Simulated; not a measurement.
# Si2ErAl2, r2SCAN: a self-consistent calculation at fixed positions

Program: an electronic-structure code (development build), plane waves with its own PAW datasets. The cell is a known structure type with other elements put in, at an estimated volume. It was generated, and needn't be a real material.

## Input

Lengths are in Å, energies in eV and positions fractional. Keys for the starting density, mixing and convergence are left out.

```yaml
crystal:
  lattice:
    - [4.119178, 0.0, 0.0]
    - [-2.059589, 3.567317, 0.0]
    - [0.0, 0.0, 6.465683]
  atoms:
    - { symbol: Si, position: [0.3333, 0.6667, 0.2585] }
    - { symbol: Si, position: [0.6667, 0.3333, 0.7415] }
    - { symbol: Er, position: [0.0, 0.0, 0.0] }
    - { symbol: Al, position: [0.3333, 0.6667, 0.6459] }
    - { symbol: Al, position: [0.6667, 0.3333, 0.3541] }
kpoints:
  mp_grid: { grid: [5, 5, 3], shift: [0.0, 0.0, 0.5] }
magnetization:
  spin_polarized: false
scf:
  occupations: { method: cold, width: 0.0315 }
  lower_state_search: standard
hamiltonian:
  pseudopotentials: { kind: paw }
  xc: r2scan
basis:
  ecutwfc: 500
```

## Result

- Free energy: -14457.3927 eV per cell, -2891.4785 eV per atom (its zero depends on the PAW datasets)
- Energy extrapolated to zero smearing: -14457.3924 eV per cell
- Valence electrons: 36
- k-points at the start of the run: 24
- Spin: not polarised

Electrons near each atom are the smooth valence density's integral over a sphere (radii in Å: Si 1.40, Er 1.40, Al 1.40). The spheres may overlap, only waves up to 11 Å⁻¹ are summed, and the values aren't ionic charges.

| Atom | Electrons |
|---|---|
| Si 1 | 3.65 |
| Si 2 | 3.65 |
| Er 3 | 20.06 |
| Al 4 | 2.28 |
| Al 5 | 2.28 |

Long-wave Fourier components of the smooth valence density, as its integral over the cell times exp(-iG·r), in electrons:

| h k l | d, Å | Re | Im |
|---|---|---|---|
| 0 0 1 | 6.466 | 16.8 | 0.00 |
| 0 1 0 | 3.567 | 13.4 | 0.00 |
| 1 0 0 | 3.567 | 13.4 | 0.00 |
| 1 -1 0 | 3.567 | 13.4 | 0.00 |
| 0 0 2 | 3.233 | 12.1 | 0.00 |
| 0 1 1 | 3.123 | 16.7 | 0.00 |
| 0 1 -1 | 3.123 | 13.9 | 0.00 |
| 1 0 1 | 3.123 | 13.9 | 0.00 |
| 1 0 -1 | 3.123 | 16.7 | 0.00 |
| 1 -1 1 | 3.123 | 16.7 | 0.00 |
| 1 -1 -1 | 3.123 | 13.9 | 0.00 |
| 0 1 2 | 2.396 | 12.7 | 0.00 |
| 0 1 -2 | 2.396 | 12.8 | 0.00 |
| 1 0 2 | 2.396 | 12.8 | 0.00 |

This state isn't known to be the ground state.
